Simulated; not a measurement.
# BaMg2Li2Si2, r2SCAN: a self-consistent calculation at fixed positions

Program: an electronic-structure code (development build), plane waves with its own PAW datasets. The cell matches entry 8101152 of the Crystallography Open Database, at 1.046 times its volume per atom.

## Input

Lengths are in Å, energies in eV and positions fractional. Keys for the starting density, mixing and convergence are left out.

```yaml
crystal:
  lattice:
    - [2.323366, 4.024183, 0.0]
    - [-2.323366, 4.024183, 0.0]
    - [-2.323366, 1.341391, 8.814377]
  atoms:
    - { symbol: Ba, position: [0.0, 0.0, 0.0] }
    - { symbol: Mg, position: [0.86439, 0.27122, 0.59317] }
    - { symbol: Mg, position: [0.13561, 0.72878, 0.40683] }
    - { symbol: Li, position: [0.42941, 0.14118, 0.28823] }
    - { symbol: Li, position: [0.57059, 0.85882, 0.71177] }
    - { symbol: Si, position: [0.7579, 0.4842, 0.2737] }
    - { symbol: Si, position: [0.2421, 0.5158, 0.7263] }
kpoints:
  mp_grid: { grid: [5, 5, 2], shift: [0.0, 0.5, 0.5] }
magnetization:
  spin_polarized: false
scf:
  occupations: { method: fermi_dirac }
  lower_state_search: "off"
hamiltonian:
  pseudopotentials: { kind: paw }
  xc: r2scan
basis:
  ecutwfc: 500
```

## Result

- Free energy: -11508.2379 eV per cell, -1644.0340 eV per atom (its zero depends on the PAW datasets)
- Energy extrapolated to zero smearing: -11508.2310 eV per cell
- Valence electrons: 44
- k-points at the start of the run: 15
- Spin: not polarised

Electrons near each atom are the smooth valence density's integral over a sphere (radii in Å: Ba 1.40, Mg 1.40, Li 1.40, Si 1.40). The spheres may overlap, only waves up to 11 Å⁻¹ are summed, and the values aren't ionic charges.

| Atom | Electrons |
|---|---|
| Ba 1 | 7.35 |
| Mg 2 | 8.88 |
| Mg 3 | 8.88 |
| Li 4 | 2.73 |
| Li 5 | 2.73 |
| Si 6 | 3.16 |
| Si 7 | 3.16 |

Long-wave Fourier components of the smooth valence density, as its integral over the cell times exp(-iG·r), in electrons:

| h k l | d, Å | Re | Im |
|---|---|---|---|
| 0 0 1 | 8.814 | -9.55 | 0.00 |
| 0 0 2 | 4.407 | 3.38 | 0.00 |
| 0 1 1 | 3.978 | 12.0 | 0.00 |
| 1 0 0 | 3.978 | 12.0 | 0.00 |
| 1 1 0 | 3.978 | 12.0 | 0.00 |
| 0 1 0 | 3.850 | 1.57 | 0.00 |
| 1 0 -1 | 3.850 | 1.56 | 0.00 |
| 1 1 1 | 3.850 | 1.56 | 0.00 |
| 0 1 2 | 3.437 | -7.88 | 0.00 |
| 1 0 1 | 3.437 | -7.87 | 0.00 |
| 1 1 -1 | 3.437 | -7.87 | 0.00 |
| 0 1 -1 | 3.203 | 0.40 | 0.00 |
| 1 0 -2 | 3.203 | 0.40 | 0.00 |
| 1 1 2 | 3.203 | 0.40 | 0.00 |

This state isn't known to be the ground state.
